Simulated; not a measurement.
# BiCsF6, PBE with spin-orbit coupling: a self-consistent calculation at fixed positions

Program: an electronic-structure code (development build), plane waves with its own PAW datasets. The cell is a known structure type with other elements put in, at an estimated volume. It was generated, and needn't be a real material.

## Input

Lengths are in Å, energies in eV and positions fractional. Keys for the starting density, mixing and convergence are left out.

```yaml
crystal:
  lattice:
    - [3.914157, 2.259837, 2.669331]
    - [-3.914157, 2.259837, 2.669331]
    - [0.0, -4.519684, 2.669331]
  atoms:
    - { symbol: Bi, position: [0.0, 0.0, 0.0] }
    - { symbol: Cs, position: [0.5, 0.5, 0.5] }
    - { symbol: F, position: [0.716, 0.789, 0.103] }
    - { symbol: F, position: [0.103, 0.716, 0.789] }
    - { symbol: F, position: [0.789, 0.103, 0.716] }
    - { symbol: F, position: [0.284, 0.211, 0.897] }
    - { symbol: F, position: [0.897, 0.284, 0.211] }
    - { symbol: F, position: [0.211, 0.897, 0.284] }
kpoints:
  mp_grid: { grid: [4, 4, 4], shift: [0.5, 0.5, 0.5] }
magnetization:
  noncollinear: true
  spin_orbit: true
scf:
  occupations: { method: gaussian, width: 0.1624 }
hamiltonian:
  pseudopotentials: { kind: paw_fr }
  xc: pbe
basis:
  ecutwfc: 420
```

## Result

- Free energy: -22963.2156 eV per cell, -2870.4020 eV per atom (its zero depends on the PAW datasets)
- Energy extrapolated to zero smearing: -22963.2156 eV per cell
- Valence electrons: 66
- k-points at the start of the run: 12
- Spin: spinor wavefunctions, with every site's spin moment under 0.01 μB

Electrons near each atom are the smooth valence density's integral over a sphere (radii in Å: Bi 1.40, Cs 1.40, F 0.96). The spheres may overlap, only waves up to 11 Å⁻¹ are summed, and the values aren't ionic charges.

| Atom | Electrons |
|---|---|
| Bi 1 | 13.99 |
| Cs 2 | 6.70 |
| F 3 | 6.75 |
| F 4 | 6.75 |
| F 5 | 6.75 |
| F 6 | 6.75 |
| F 7 | 6.75 |
| F 8 | 6.75 |

Long-wave Fourier components of the smooth valence density, as its integral over the cell times exp(-iG·r), in electrons:

| h k l | d, Å | Re | Im |
|---|---|---|---|
| 0 0 1 | 5.174 | 16.1 | 0.00 |
| 0 1 0 | 5.174 | 16.1 | 0.00 |
| 1 0 0 | 5.174 | 16.1 | 0.00 |
| 0 1 -1 | 3.914 | 11.1 | 0.00 |
| 1 0 -1 | 3.914 | 11.1 | 0.00 |
| 1 -1 0 | 3.914 | 11.1 | 0.00 |
| 1 1 0 | 3.448 | 14.9 | 0.00 |
| 0 1 1 | 3.448 | 14.9 | 0.00 |
| 1 0 1 | 3.448 | 14.9 | 0.00 |
| 1 1 -1 | 3.122 | 11.6 | 0.00 |
| 1 -1 1 | 3.122 | 11.6 | 0.00 |
| 1 -1 -1 | 3.122 | 11.6 | 0.00 |
| 1 1 1 | 2.669 | -19.3 | 0.00 |
| 0 0 2 | 2.587 | -6.50 | 0.00 |

This state isn't known to be the ground state.
